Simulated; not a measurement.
# Ca2Al2F10, PBE: a self-consistent calculation at fixed positions

Program: an electronic-structure code (development build), plane waves with its own PAW datasets. The cell matches entry 1000300 of the Crystallography Open Database, at 1.002 times its volume per atom.

## Input

Lengths are in Å, energies in eV and positions fractional. Keys for the starting density, mixing and convergence are left out.

```yaml
crystal:
  lattice:
    - [4.358204, 3.160098, 0.0]
    - [4.358204, -3.160098, 0.0]
    - [3.112044, 0.0, -6.661659]
  atoms:
    - { symbol: Ca, position: [0.5424, 0.4576, 0.75] }
    - { symbol: Ca, position: [0.4576, 0.5424, 0.25] }
    - { symbol: Al, position: [0.0, 0.0, 0.0] }
    - { symbol: Al, position: [0.0, 0.0, 0.5] }
    - { symbol: F, position: [0.9422, 0.0578, 0.75] }
    - { symbol: F, position: [0.0578, 0.9422, 0.25] }
    - { symbol: F, position: [0.7283, 0.2945, 0.0263] }
    - { symbol: F, position: [0.7055, 0.2717, 0.4737] }
    - { symbol: F, position: [0.2717, 0.7055, 0.9737] }
    - { symbol: F, position: [0.2945, 0.7283, 0.5263] }
    - { symbol: F, position: [0.7611, 0.7967, 0.113] }
    - { symbol: F, position: [0.2033, 0.2389, 0.387] }
    - { symbol: F, position: [0.2389, 0.2033, 0.887] }
    - { symbol: F, position: [0.7967, 0.7611, 0.613] }
kpoints:
  mp_grid: { grid: [4, 4, 3], shift: [0.5, 0.5, 0.5] }
magnetization:
  spin_polarized: false
scf:
  occupations: { method: fermi_dirac }
  lower_state_search: "off"
hamiltonian:
  pseudopotentials: { kind: paw }
  xc: pbe
basis:
  ecutwfc: 420
```

## Result

- Free energy: -12816.5023 eV per cell, -915.4644 eV per atom (its zero depends on the PAW datasets)
- Energy extrapolated to zero smearing: -12816.5023 eV per cell
- Valence electrons: 96
- k-points at the start of the run: 16
- Spin: not polarised

Electrons near each atom are the smooth valence density's integral over a sphere (radii in Å: Ca 1.40, Al 1.40, F 0.96). The spheres may overlap, only waves up to 11 Å⁻¹ are summed, and the values aren't ionic charges.

| Atom | Electrons |
|---|---|
| Ca 1 | 8.55 |
| Ca 2 | 8.55 |
| Al 3 | 4.72 |
| Al 4 | 4.72 |
| F 5 | 6.81 |
| F 6 | 6.81 |
| F 7 | 6.79 |
| F 8 | 6.79 |
| F 9 | 6.79 |
| F 10 | 6.79 |
| F 11 | 6.79 |
| F 12 | 6.79 |
| F 13 | 6.79 |
| F 14 | 6.79 |

Long-wave Fourier components of the smooth valence density, as its integral over the cell times exp(-iG·r), in electrons:

| h k l | d, Å | Re | Im |
|---|---|---|---|
| 0 1 0 | 4.934 | -0.46 | 0.00 |
| 1 0 0 | 4.934 | -0.46 | 0.00 |
| 0 1 1 | 4.588 | 4.28 | 0.00 |
| 1 0 1 | 4.588 | -4.28 | 0.00 |
| 1 1 0 | 3.949 | 28.7 | 0.00 |
| 0 1 -1 | 3.542 | -3.09 | 0.00 |
| 1 0 -1 | 3.542 | 3.09 | 0.00 |
| 1 1 2 | 3.335 | 3.02 | 0.00 |
| 0 0 2 | 3.331 | 2.90 | 0.00 |
| 1 0 2 | 3.178 | 20.1 | 0.00 |
| 0 1 2 | 3.178 | 20.1 | 0.00 |
| 1 -1 0 | 3.160 | 20.9 | 0.00 |
| 1 -1 1 | 2.855 | 0.06 | 0.00 |
| 1 -1 -1 | 2.855 | -0.06 | 0.00 |

This state isn't known to be the ground state.
